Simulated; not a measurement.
# Hf2Bi2, a composed functional: a self-consistent calculation at fixed positions

Program: an electronic-structure code (development build), plane waves with its own PAW datasets. The cell is a known structure type with other elements put in, then strained and with its atoms displaced. It was generated, and needn't be a real material.

## Input

Lengths are in Å, energies in eV and positions fractional. Keys for the starting density, mixing and convergence are left out.

```yaml
crystal:
  lattice:
    - [4.474849, -0.012537, 0.003002]
    - [-2.248282, 3.85341, -0.000726]
    - [0.004272, 0.001274, 6.338677]
  atoms:
    - { symbol: Hf, position: [0.987993, 0.994058, 0.994329] }
    - { symbol: Hf, position: [0.959601, 0.964105, 0.492028] }
    - { symbol: Bi, position: [0.330787, 0.653745, 0.245888] }
    - { symbol: Bi, position: [0.676972, 0.319035, 0.749467] }
kpoints:
  mp_grid: { grid: [3, 3, 2], shift: [0, 0, 0] }
magnetization:
  spin_polarized: false
scf:
  occupations: { method: gaussian, width: 0.2552 }
hamiltonian:
  pseudopotentials: { kind: paw }
  xc: { preset: r2scan0, exx: 0.165 }
basis:
  ecutwfc: 500
```

## Result

The hybrid ran on the mesh above. Its free energy and density were then corrected to a 5×5×3 mesh, by adding the change that an r2SCAN run showed between the two meshes.

- Free energy: -56279.7343 eV per cell, -14069.9336 eV per atom (its zero depends on the PAW datasets)
- Valence electrons: 82
- k-points at the start of the run: 10
- Spin: not polarised

Electrons near each atom are the smooth valence density's integral over a sphere (radii in Å: Hf 1.40, Bi 1.40). The spheres may overlap, only waves up to 11 Å⁻¹ are summed, and the values aren't ionic charges.

| Atom | Electrons |
|---|---|
| Hf 1 | 23.83 |
| Hf 2 | 23.83 |
| Bi 3 | 13.11 |
| Bi 4 | 13.11 |

Long-wave Fourier components of the smooth valence density, as its integral over the cell times exp(-iG·r), in electrons:

| h k l | d, Å | Re | Im |
|---|---|---|---|
| 0 0 1 | 6.339 | 0.31 | -0.34 |
| 1 -1 0 | 3.878 | 29.2 | 2.55 |
| 1 0 0 | 3.859 | 29.9 | 6.78 |
| 0 1 0 | 3.847 | 29.4 | 4.35 |
| 1 -1 1 | 3.309 | 14.6 | -1.49 |
| 1 -1 -1 | 3.306 | -14.7 | 2.30 |
| 1 0 1 | 3.298 | -14.8 | -3.33 |
| 1 0 -1 | 3.294 | 15.7 | -3.59 |
| 0 1 1 | 3.289 | 15.6 | -2.18 |
| 0 1 -1 | 3.288 | -14.9 | -4.25 |
| 0 0 2 | 3.169 | 18.5 | 2.55 |
| 1 -1 2 | 2.455 | 36.1 | 2.97 |
| 1 -1 -2 | 2.453 | 35.8 | -2.42 |
| 1 0 2 | 2.451 | 33.8 | 7.29 |

This state isn't known to be the ground state.
